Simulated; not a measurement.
# Sc10Pb6, r2SCAN: a self-consistent calculation at fixed positions

Program: an electronic-structure code (development build), plane waves with its own PAW datasets. The cell is strained, with displaced atoms. It was generated, and needn't be a real material.

## Input

Lengths are in Å, energies in eV and positions fractional. Keys for the starting density, mixing and convergence are left out.

```yaml
crystal:
  lattice:
    - [8.370941, 0.061842, -0.223821]
    - [-4.131913, 7.290966, 0.022029]
    - [-0.162783, -0.075483, 6.077799]
  atoms:
    - { symbol: Sc, position: [0.337478, 0.66481, 0.998007] }
    - { symbol: Sc, position: [0.672494, 0.334956, 0.4546] }
    - { symbol: Sc, position: [0.624164, 0.296309, 0.989883] }
    - { symbol: Sc, position: [0.354211, 0.680728, 0.532629] }
    - { symbol: Pb, position: [0.569836, 0.992601, 0.242708] }
    - { symbol: Pb, position: [0.597815, 0.592906, 0.75337] }
    - { symbol: Pb, position: [0.025733, 0.583932, 0.246448] }
    - { symbol: Pb, position: [0.3751, 0.025668, 0.778789] }
    - { symbol: Pb, position: [0.388541, 0.379621, 0.243453] }
    - { symbol: Pb, position: [0.988636, 0.405434, 0.744829] }
    - { symbol: Sc, position: [0.229022, 0.995549, 0.253103] }
    - { symbol: Sc, position: [0.224401, 0.230276, 0.765891] }
    - { symbol: Sc, position: [0.967985, 0.214453, 0.256104] }
    - { symbol: Sc, position: [0.769932, 0.018691, 0.72913] }
    - { symbol: Sc, position: [0.73505, 0.752677, 0.26192] }
    - { symbol: Sc, position: [0.971483, 0.751056, 0.779295] }
kpoints:
  mp_grid: { grid: [3, 3, 3], shift: [0.0, 0.5, 0.0] }
magnetization:
  spin_polarized: false
scf:
  occupations: { method: fermi_dirac }
  lower_state_search: "off"
hamiltonian:
  pseudopotentials: { kind: paw }
  xc: r2scan
basis:
  ecutwfc: 500
```

## Result

- Free energy: -92937.5214 eV per cell, -5808.5951 eV per atom (its zero depends on the PAW datasets)
- Energy extrapolated to zero smearing: -92937.3407 eV per cell
- Valence electrons: 194
- k-points at the start of the run: 14
- Spin: not polarised

Electrons near each atom are the smooth valence density's integral over a sphere (radii in Å: Sc 1.40, Pb 1.40). The spheres may overlap, only waves up to 11 Å⁻¹ are summed, and the values aren't ionic charges.

| Atom | Electrons |
|---|---|
| Sc 1 | 9.61 |
| Sc 2 | 9.61 |
| Sc 3 | 9.77 |
| Sc 4 | 9.58 |
| Pb 5 | 12.46 |
| Pb 6 | 12.40 |
| Pb 7 | 12.32 |
| Pb 8 | 12.47 |
| Pb 9 | 12.38 |
| Pb 10 | 12.35 |
| Sc 11 | 9.44 |
| Sc 12 | 9.51 |
| Sc 13 | 9.40 |
| Sc 14 | 9.38 |
| Sc 15 | 9.36 |
| Sc 16 | 9.41 |

Long-wave Fourier components of the smooth valence density, as its integral over the cell times exp(-iG·r), in electrons:

| h k l | d, Å | Re | Im |
|---|---|---|---|
| 0 1 0 | 7.320 | -9.54 | -4.91 |
| 1 0 0 | 7.304 | -15.3 | -2.25 |
| 1 -1 0 | 7.218 | -11.9 | -1.60 |
| 0 0 1 | 6.070 | 4.04 | -0.44 |
| 1 0 -1 | 4.809 | -2.70 | -8.94 |
| 0 1 -1 | 4.729 | 3.02 | 0.82 |
| 1 -1 -1 | 4.726 | -1.52 | -9.65 |
| 0 1 1 | 4.618 | 0.13 | -2.76 |
| 1 -1 1 | 4.570 | 1.11 | -0.09 |
| 1 0 1 | 4.540 | -2.85 | -2.04 |
| 1 1 0 | 4.240 | -7.72 | -2.00 |
| 1 -2 0 | 4.190 | 0.05 | -4.36 |
| 2 -1 0 | 4.181 | -13.0 | 3.76 |
| 0 2 0 | 3.660 | -2.29 | -8.37 |

This state isn't known to be the ground state.
